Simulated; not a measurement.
# O6Cu6Cs6, PBE: a self-consistent calculation at fixed positions

Program: an electronic-structure code (development build), plane waves with its own PAW datasets. The cell is a slab in vacuum. It was generated, and needn't be a real material.

## Input

Lengths are in Å, energies in eV and positions fractional. Keys for the starting density, mixing and convergence are left out.

```yaml
crystal:
  lattice:
    - [5.887249, 0.0, 0.0]
    - [2.486201, -5.146744, 0.0]
    - [0.0, 0.0, 24.053051]
  atoms:
    - { symbol: O, position: [0.235002, 0.872101, 0.025338] }
    - { symbol: O, position: [0.256364, 0.88362, 0.232204] }
    - { symbol: O, position: [0.279585, 0.87996, 0.439098] }
    - { symbol: O, position: [0.744019, 0.137458, 0.131275] }
    - { symbol: O, position: [0.771676, 0.121607, 0.332142] }
    - { symbol: O, position: [0.796132, 0.128216, 0.537144] }
    - { symbol: Cu, position: [0.000756, 0.007406, 0.077589] }
    - { symbol: Cu, position: [0.0201, 0.987249, 0.282002] }
    - { symbol: Cu, position: [0.02996, 0.992866, 0.491447] }
    - { symbol: Cu, position: [0.023843, 0.988845, 0.176175] }
    - { symbol: Cu, position: [0.0154, 0.004204, 0.384159] }
    - { symbol: Cu, position: [0.039166, 0.00436, 0.58853] }
    - { symbol: Cs, position: [0.326226, 0.32793, 0.03003] }
    - { symbol: Cs, position: [0.344311, 0.345923, 0.233733] }
    - { symbol: Cs, position: [0.353203, 0.354679, 0.436196] }
    - { symbol: Cs, position: [0.670986, 0.685527, 0.131668] }
    - { symbol: Cs, position: [0.666857, 0.6757, 0.333356] }
    - { symbol: Cs, position: [0.666883, 0.679468, 0.539944] }
kpoints:
  mp_grid: { grid: [4, 4, 1], shift: [0.5, 0.5, 0.0] }
magnetization:
  spin_polarized: false
scf:
  occupations: { method: fermi_dirac }
  lower_state_search: "off"
hamiltonian:
  pseudopotentials: { kind: paw }
  xc: pbe
basis:
  ecutwfc: 420
```

## Result

- Free energy: -77178.7119 eV per cell, -4287.7062 eV per atom (its zero depends on the PAW datasets)
- Energy extrapolated to zero smearing: -77178.5990 eV per cell
- Valence electrons: 204
- k-points at the start of the run: 8
- Spin: not polarised

Electrons near each atom are the smooth valence density's integral over a sphere (radii in Å: O 0.95, Cu 1.40, Cs 1.40). The spheres may overlap, only waves up to 11 Å⁻¹ are summed, and the values aren't ionic charges.

| Atom | Electrons |
|---|---|
| O 1 | 5.53 |
| O 2 | 5.71 |
| O 3 | 5.63 |
| O 4 | 5.63 |
| O 5 | 5.68 |
| O 6 | 5.75 |
| Cu 7 | 19.17 |
| Cu 8 | 19.56 |
| Cu 9 | 19.72 |
| Cu 10 | 19.19 |
| Cu 11 | 19.07 |
| Cu 12 | 18.67 |
| Cs 13 | 6.70 |
| Cs 14 | 6.71 |
| Cs 15 | 6.72 |
| Cs 16 | 6.71 |
| Cs 17 | 6.70 |
| Cs 18 | 6.71 |

Long-wave Fourier components of the smooth valence density, as its integral over the cell times exp(-iG·r), in electrons:

| h k l | d, Å | Re | Im |
|---|---|---|---|
| 0 0 1 | 24.053 | -36.8 | -91.0 |
| 0 0 2 | 12.027 | 24.8 | -25.7 |
| 0 0 3 | 8.018 | -16.2 | -5.20 |
| 0 0 4 | 6.013 | -0.39 | -27.8 |
| 1 0 0 | 5.301 | 84.6 | -13.7 |
| 1 0 1 | 5.177 | -27.3 | -37.1 |
| 1 0 -1 | 5.177 | -17.2 | 30.2 |
| 0 1 0 | 5.147 | 109 | 2.50 |
| 0 1 1 | 5.033 | -23.4 | -48.2 |
| 0 1 -1 | 5.033 | -27.1 | 44.3 |
| 1 1 0 | 4.912 | 109 | -13.3 |
| 1 0 2 | 4.851 | 12.7 | -22.9 |
| 1 0 -2 | 4.851 | 3.65 | 11.0 |
| 1 1 1 | 4.812 | -26.7 | -37.0 |

This state isn't known to be the ground state.
